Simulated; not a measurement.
# B4Ir4I2, a composed functional: a self-consistent calculation at fixed positions

Program: an electronic-structure code (development build), plane waves with its own PAW datasets. The cell is a known structure type with other elements put in, then strained and with its atoms displaced. It was generated, and needn't be a real material.

## Input

Lengths are in Å, energies in eV and positions fractional. Keys for the starting density, mixing and convergence are left out.

```yaml
crystal:
  lattice:
    - [0.039001, 5.044638, 3.191561]
    - [0.015836, -4.982171, 3.093167]
    - [5.698663, -0.017811, -3.092319]
  atoms:
    - { symbol: B, position: [0.333978, 0.684347, 0.035848] }
    - { symbol: B, position: [0.657748, 0.307795, 0.996115] }
    - { symbol: B, position: [0.436011, 0.582144, 0.445328] }
    - { symbol: B, position: [0.039216, 0.883917, 0.484288] }
    - { symbol: Ir, position: [0.446225, 0.376177, 0.769915] }
    - { symbol: Ir, position: [0.650735, 0.630989, 0.274468] }
    - { symbol: Ir, position: [0.331515, 0.85351, 0.771166] }
    - { symbol: Ir, position: [0.134346, 0.63737, 0.250565] }
    - { symbol: I, position: [0.968913, 0.978044, 0.977212] }
    - { symbol: I, position: [0.740879, 0.2481, 0.514096] }
kpoints:
  mp_grid: { grid: [4, 4, 3], shift: [0.0, 0.0, 0.5] }
magnetization:
  spin_polarized: false
scf:
  occupations: { method: fermi_dirac }
  lower_state_search: "off"
hamiltonian:
  pseudopotentials: { kind: paw }
  xc: { exchange: b88, correlation: lyp }
basis:
  ecutwfc: 420
```

## Result

- Free energy: -63524.2323 eV per cell, -6352.4232 eV per atom (its zero depends on the PAW datasets)
- Energy extrapolated to zero smearing: -63524.1317 eV per cell
- Valence electrons: 114
- k-points at the start of the run: 26
- Spin: not polarised

Electrons near each atom are the smooth valence density's integral over a sphere (radii in Å: B 1.15, Ir 1.40, I 1.40). The spheres may overlap, only waves up to 11 Å⁻¹ are summed, and the values aren't ionic charges.

| Atom | Electrons |
|---|---|
| B 1 | 2.77 |
| B 2 | 2.95 |
| B 3 | 2.99 |
| B 4 | 2.88 |
| Ir 5 | 15.93 |
| Ir 6 | 16.37 |
| Ir 7 | 15.84 |
| Ir 8 | 16.09 |
| I 9 | 14.96 |
| I 10 | 14.98 |

Long-wave Fourier components of the smooth valence density, as its integral over the cell times exp(-iG·r), in electrons:

| h k l | d, Å | Re | Im |
|---|---|---|---|
| 0 0 1 | 5.725 | 1.47 | 1.78 |
| 1 -1 0 | 5.013 | -1.35 | -9.71 |
| 1 0 0 | 4.896 | -8.15 | -0.82 |
| 1 0 -1 | 4.831 | -4.45 | 4.65 |
| 0 1 0 | 4.815 | -7.85 | 12.4 |
| 0 1 -1 | 4.771 | -7.84 | -7.65 |
| 1 -1 1 | 3.780 | 23.1 | 0.29 |
| 1 -1 -1 | 3.763 | 11.8 | 1.04 |
| 1 1 -1 | 3.142 | 1.21 | -6.88 |
| 1 0 1 | 3.137 | 19.2 | -24.3 |
| 0 1 1 | 3.111 | 25.8 | 23.4 |
| 1 0 -2 | 3.086 | 19.3 | 25.9 |
| 0 1 -2 | 3.075 | 28.1 | -23.2 |
| 2 -1 0 | 2.888 | -4.04 | 16.0 |

This state isn't known to be the ground state.
